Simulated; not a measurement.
# S4CdAl2, r2SCAN: a self-consistent calculation at fixed positions

Program: an electronic-structure code (development build), plane waves with its own PAW datasets. The cell is strained, with displaced atoms. It was generated, and needn't be a real material.

## Input

Lengths are in Å, energies in eV and positions fractional. Keys for the starting density, mixing and convergence are left out.

```yaml
crystal:
  lattice:
    - [-0.078177, 5.446117, -0.031441]
    - [5.443227, -0.078177, -0.097866]
    - [2.773285, 2.713128, -5.18742]
  atoms:
    - { symbol: S, position: [0.3913, 0.382582, 0.739607] }
    - { symbol: S, position: [0.632301, 0.115847, 0.259263] }
    - { symbol: S, position: [0.875353, 0.88123, 0.747076] }
    - { symbol: S, position: [0.137475, 0.641497, 0.247346] }
    - { symbol: Cd, position: [0.471959, 0.480836, 0.011634] }
    - { symbol: Al, position: [0.739334, 0.253014, 0.499081] }
    - { symbol: Al, position: [0.009905, 0.991651, 0.020219] }
kpoints:
  mp_grid: { grid: [4, 4, 4], shift: [0.5, 0.5, 0.0] }
magnetization:
  spin_polarized: false
scf:
  occupations: { method: fermi_dirac }
  lower_state_search: "off"
hamiltonian:
  pseudopotentials: { kind: paw }
  xc: r2scan
basis:
  ecutwfc: 500
```

## Result

- Free energy: -12979.1875 eV per cell, -1854.1696 eV per atom (its zero depends on the PAW datasets)
- Energy extrapolated to zero smearing: -12979.1875 eV per cell
- Valence electrons: 50
- k-points at the start of the run: 32
- Spin: not polarised

Electrons near each atom are the smooth valence density's integral over a sphere (radii in Å: S 1.32, Cd 1.40, Al 1.40). The spheres may overlap, only waves up to 11 Å⁻¹ are summed, and the values aren't ionic charges.

| Atom | Electrons |
|---|---|
| S 1 | 5.60 |
| S 2 | 5.51 |
| S 3 | 5.43 |
| S 4 | 5.56 |
| Cd 5 | 19.16 |
| Al 6 | 2.34 |
| Al 7 | 2.29 |

Long-wave Fourier components of the smooth valence density, as its integral over the cell times exp(-iG·r), in electrons:

| h k l | d, Å | Re | Im |
|---|---|---|---|
| 0 0 1 | 5.120 | 16.4 | -1.38 |
| 0 1 1 | 4.877 | -15.0 | 0.36 |
| 1 0 1 | 4.832 | -15.2 | -3.68 |
| 1 0 0 | 4.783 | -15.5 | -1.39 |
| 0 1 0 | 4.734 | -14.7 | -2.74 |
| 1 -1 0 | 3.905 | 15.3 | 0.89 |
| 1 1 1 | 3.793 | 14.7 | 2.83 |
| 1 -1 -1 | 3.131 | 14.3 | -9.72 |
| 1 1 2 | 3.098 | 13.8 | -9.37 |
| 1 -1 1 | 3.080 | 14.8 | 10.9 |
| 1 1 0 | 3.000 | 14.7 | 14.6 |
| 0 1 2 | 2.939 | -13.0 | 0.19 |
| 1 0 2 | 2.908 | -13.1 | -0.53 |
| 1 0 -1 | 2.876 | -11.9 | -3.37 |

This state isn't known to be the ground state.
